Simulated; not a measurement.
# Tl2F6CaMo, a composed functional: a self-consistent calculation at fixed positions

Program: an electronic-structure code (development build), plane waves with its own PAW datasets. The cell is a known structure type with other elements put in, at an estimated volume. It was generated, and needn't be a real material.

## Input

Lengths are in Å, energies in eV and positions fractional. Keys for the starting density, mixing and convergence are left out.

```yaml
crystal:
  lattice:
    - [0.0, 4.35181, 4.35181]
    - [4.35181, 0.0, 4.35181]
    - [4.35181, 4.35181, 0.0]
  atoms:
    - { symbol: Tl, position: [0.25, 0.25, 0.25] }
    - { symbol: Tl, position: [0.75, 0.75, 0.75] }
    - { symbol: F, position: [0.765, 0.235, 0.235] }
    - { symbol: F, position: [0.235, 0.765, 0.235] }
    - { symbol: F, position: [0.235, 0.765, 0.765] }
    - { symbol: F, position: [0.765, 0.235, 0.765] }
    - { symbol: F, position: [0.235, 0.235, 0.765] }
    - { symbol: F, position: [0.765, 0.765, 0.235] }
    - { symbol: Ca, position: [0.5, 0.5, 0.5] }
    - { symbol: Mo, position: [0.0, 0.0, 0.0] }
kpoints:
  mp_grid: { grid: [4, 4, 4], shift: [0.0, 0.0, 0.0] }
magnetization:
  spin_polarized: false
scf:
  occupations: { method: gaussian, width: 0.1211 }
  lower_state_search: "off"
hamiltonian:
  pseudopotentials: { kind: paw }
  xc: { exchange: { rpbe: 0.67, b88: 0.33 }, correlation: pbe }
total_charge: 1
basis:
  ecutwfc: 420
```

## Result

- Free energy: -34599.4758 eV per cell, -3459.9476 eV per atom (its zero depends on the PAW datasets)
- Energy extrapolated to zero smearing: -34599.3881 eV per cell
- Valence electrons: 91
- k-points at the start of the run: 8
- Spin: not polarised

Electrons near each atom are the smooth valence density's integral over a sphere (radii in Å: Tl 1.40, F 0.96, Ca 1.40, Mo 1.40). The spheres may overlap, only waves up to 11 Å⁻¹ are summed, and the values aren't ionic charges.

| Atom | Electrons |
|---|---|
| Tl 1 | 11.07 |
| Tl 2 | 11.07 |
| F 3 | 6.71 |
| F 4 | 6.71 |
| F 5 | 6.71 |
| F 6 | 6.71 |
| F 7 | 6.71 |
| F 8 | 6.71 |
| Ca 9 | 8.47 |
| Mo 10 | 12.78 |

Long-wave Fourier components of the smooth valence density, as its integral over the cell times exp(-iG·r), in electrons:

| h k l | d, Å | Re | Im |
|---|---|---|---|
| 0 0 1 | 5.025 | 6.86 | 0.00 |
| 0 1 0 | 5.025 | 6.86 | 0.00 |
| 1 0 0 | 5.025 | 6.86 | 0.00 |
| 1 1 1 | 5.025 | 6.86 | 0.00 |
| 0 1 1 | 4.352 | 11.5 | 0.00 |
| 1 0 1 | 4.352 | 11.5 | 0.00 |
| 1 1 0 | 4.352 | 11.5 | 0.00 |
| 0 1 -1 | 3.077 | 17.0 | 0.00 |
| 1 0 -1 | 3.077 | 17.0 | 0.00 |
| 1 1 2 | 3.077 | 17.0 | 0.00 |
| 1 2 1 | 3.077 | 17.0 | 0.00 |
| 1 -1 0 | 3.077 | 17.0 | 0.00 |
| 2 1 1 | 3.077 | 17.0 | 0.00 |
| 0 1 2 | 2.624 | 0.69 | 0.00 |

This state isn't known to be the ground state.
